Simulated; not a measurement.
# Al2Ce6, PBE: a self-consistent calculation at fixed positions

Program: an electronic-structure code (development build), plane waves with its own PAW datasets. The cell matches entry 1540060 of the Crystallography Open Database, at 1.004 times its volume per atom.

## Input

Lengths are in Å, energies in eV and positions fractional. Keys for the starting density, mixing and convergence are left out.

```yaml
crystal:
  lattice:
    - [7.05360771, 0.0, 0.0]
    - [-3.52680386, 6.10860655, 0.0]
    - [0.0, 0.0, 5.45920994]
  atoms:
    - { symbol: Al, position: [0.3333, 0.6667, 0.25] }
    - { symbol: Al, position: [0.6666, 0.3333, 0.75] }
    - { symbol: Ce, position: [0.8238, 0.6476, 0.25] }
    - { symbol: Ce, position: [0.1762, 0.8238, 0.75] }
    - { symbol: Ce, position: [0.3524, 0.1762, 0.25] }
    - { symbol: Ce, position: [0.1762, 0.3524, 0.75] }
    - { symbol: Ce, position: [0.8238, 0.1762, 0.25] }
    - { symbol: Ce, position: [0.6476, 0.8238, 0.75] }
kpoints:
  mp_grid: { grid: [3, 3, 4], shift: [0.0, 0.0, 0.0] }
magnetization:
  spin_polarized: true
scf:
  occupations: { method: fermi_dirac }
hamiltonian:
  pseudopotentials: { kind: paw }
  xc: pbe
basis:
  ecutwfc: 420
```

## Result

- Free energy: -40529.7871 eV per cell, -5066.2234 eV per atom (its zero depends on the PAW datasets)
- Energy extrapolated to zero smearing: -40529.2497 eV per cell
- Valence electrons: 78
- k-points at the start of the run: 12
- Spin: collinear
- Total spin moment of the cell: about 5.9 μB

Electrons near each atom are the smooth valence density's integral over a sphere (radii in Å: Al 1.40, Ce 1.40). The spheres may overlap, only waves up to 11 Å⁻¹ are summed, and the values aren't ionic charges. The spin moments are the program's own, from other spheres that don't overlap.

| Atom | Electrons | Spin moment, μB |
|---|---|---|
| Al 1 | 1.92 | -0.03 |
| Al 2 | 1.92 | -0.03 |
| Ce 3 | 9.41 | 0.84 |
| Ce 4 | 9.41 | 0.84 |
| Ce 5 | 9.41 | 0.84 |
| Ce 6 | 9.41 | 0.84 |
| Ce 7 | 9.41 | 0.84 |
| Ce 8 | 9.41 | 0.84 |

Long-wave Fourier components of the smooth valence density, as its integral over the cell times exp(-iG·r), in electrons:

| h k l | d, Å | Re | Im |
|---|---|---|---|
| 0 1 0 | 6.109 | 3.31 | 0.00 |
| 1 0 0 | 6.109 | 3.31 | 0.00 |
| 1 -1 0 | 6.109 | 3.31 | 0.00 |
| 0 1 1 | 4.071 | -11.4 | 0.00 |
| 0 1 -1 | 4.071 | 11.4 | 0.00 |
| 1 0 1 | 4.071 | 11.4 | 0.00 |
| 1 0 -1 | 4.071 | -11.4 | 0.00 |
| 1 -1 1 | 4.071 | -11.4 | 0.00 |
| 1 -1 -1 | 4.071 | 11.4 | 0.00 |
| 1 1 0 | 3.527 | -9.29 | 0.00 |
| 1 -2 0 | 3.527 | -9.29 | 0.00 |
| 2 -1 0 | 3.527 | -9.29 | 0.00 |
| 0 2 0 | 3.054 | -14.3 | 0.00 |
| 2 0 0 | 3.054 | -14.3 | 0.00 |

This state isn't known to be the ground state. An open f shell has many self-consistent states, and a run often ends in a higher one.
